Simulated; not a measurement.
# Cs4Ge2As4, a composed functional: a self-consistent calculation at fixed positions

Program: an electronic-structure code (development build), plane waves with its own PAW datasets. The cell is a known structure type with other elements put in, at an estimated volume, with no exact symmetry. It was generated, and needn't be a real material.

## Input

Lengths are in Å, energies in eV and positions fractional. Keys for the starting density, mixing and convergence are left out.

```yaml
crystal:
  lattice:
    - [-0.04005333, 0.00875426, 6.90529037]
    - [7.2128198, -3.84818091, 3.40556041]
    - [7.23088801, 3.80651077, -3.48999296]
  atoms:
    - { symbol: Cs, position: [0.346315, 0.010739, 0.698731] }
    - { symbol: Cs, position: [0.661327, 0.997573, 0.313474] }
    - { symbol: Cs, position: [0.155435, 0.702602, 0.018678] }
    - { symbol: Cs, position: [0.834626, 0.312233, 0.982077] }
    - { symbol: Ge, position: [0.252334, 0.514573, 0.49029] }
    - { symbol: Ge, position: [0.75814, 0.504107, 0.497979] }
    - { symbol: As, position: [0.336469, 0.773749, 0.42783] }
    - { symbol: As, position: [0.671477, 0.236261, 0.566916] }
    - { symbol: As, position: [0.15437, 0.431906, 0.779906] }
    - { symbol: As, position: [0.831824, 0.572038, 0.233539] }
kpoints:
  mp_grid: { grid: [4, 3, 3], shift: [0.0, 0.0, 0.0] }
magnetization:
  spin_polarized: false
scf:
  occupations: { method: fermi_dirac, width: 0.0586 }
  lower_state_search: "off"
hamiltonian:
  pseudopotentials: { kind: paw }
  xc: { exchange: { rpw86: 0.76, rpbe: 0.24 }, correlation: pbe }
basis:
  ecutwfc: 420
```

## Result

- Free energy: -51032.3914 eV per cell, -5103.2391 eV per atom (its zero depends on the PAW datasets)
- Energy extrapolated to zero smearing: -51032.3907 eV per cell
- Valence electrons: 124
- k-points at the start of the run: 19
- Spin: not polarised

Electrons near each atom are the smooth valence density's integral over a sphere (radii in Å: Cs 1.40, Ge 1.40, As 1.40). The spheres may overlap, only waves up to 11 Å⁻¹ are summed, and the values aren't ionic charges.

| Atom | Electrons |
|---|---|
| Cs 1 | 6.67 |
| Cs 2 | 6.68 |
| Cs 3 | 6.69 |
| Cs 4 | 6.68 |
| Ge 5 | 12.76 |
| Ge 6 | 12.86 |
| As 7 | 14.00 |
| As 8 | 13.98 |
| As 9 | 13.93 |
| As 10 | 14.00 |

Long-wave Fourier components of the smooth valence density, as its integral over the cell times exp(-iG·r), in electrons:

| h k l | d, Å | Re | Im |
|---|---|---|---|
| 0 1 1 | 7.221 | 35.0 | -0.72 |
| 0 1 0 | 6.786 | -38.1 | 1.54 |
| 0 0 1 | 6.753 | -37.6 | -1.34 |
| 1 0 -1 | 6.258 | 2.20 | -2.56 |
| 1 1 0 | 6.202 | -0.20 | -1.70 |
| 1 0 0 | 5.136 | 1.13 | 1.23 |
| 1 1 -1 | 5.123 | -2.94 | 1.80 |
| 1 -1 -1 | 4.210 | 24.8 | 1.12 |
| 1 0 -2 | 4.188 | -26.1 | -0.13 |
| 1 2 0 | 4.169 | 24.2 | 0.17 |
| 1 1 1 | 4.161 | -23.2 | 0.13 |
| 0 2 1 | 4.087 | -25.0 | 2.75 |
| 0 1 2 | 4.066 | -23.2 | -1.84 |
| 1 -1 -2 | 3.971 | 2.77 | 1.50 |

This state isn't known to be the ground state.
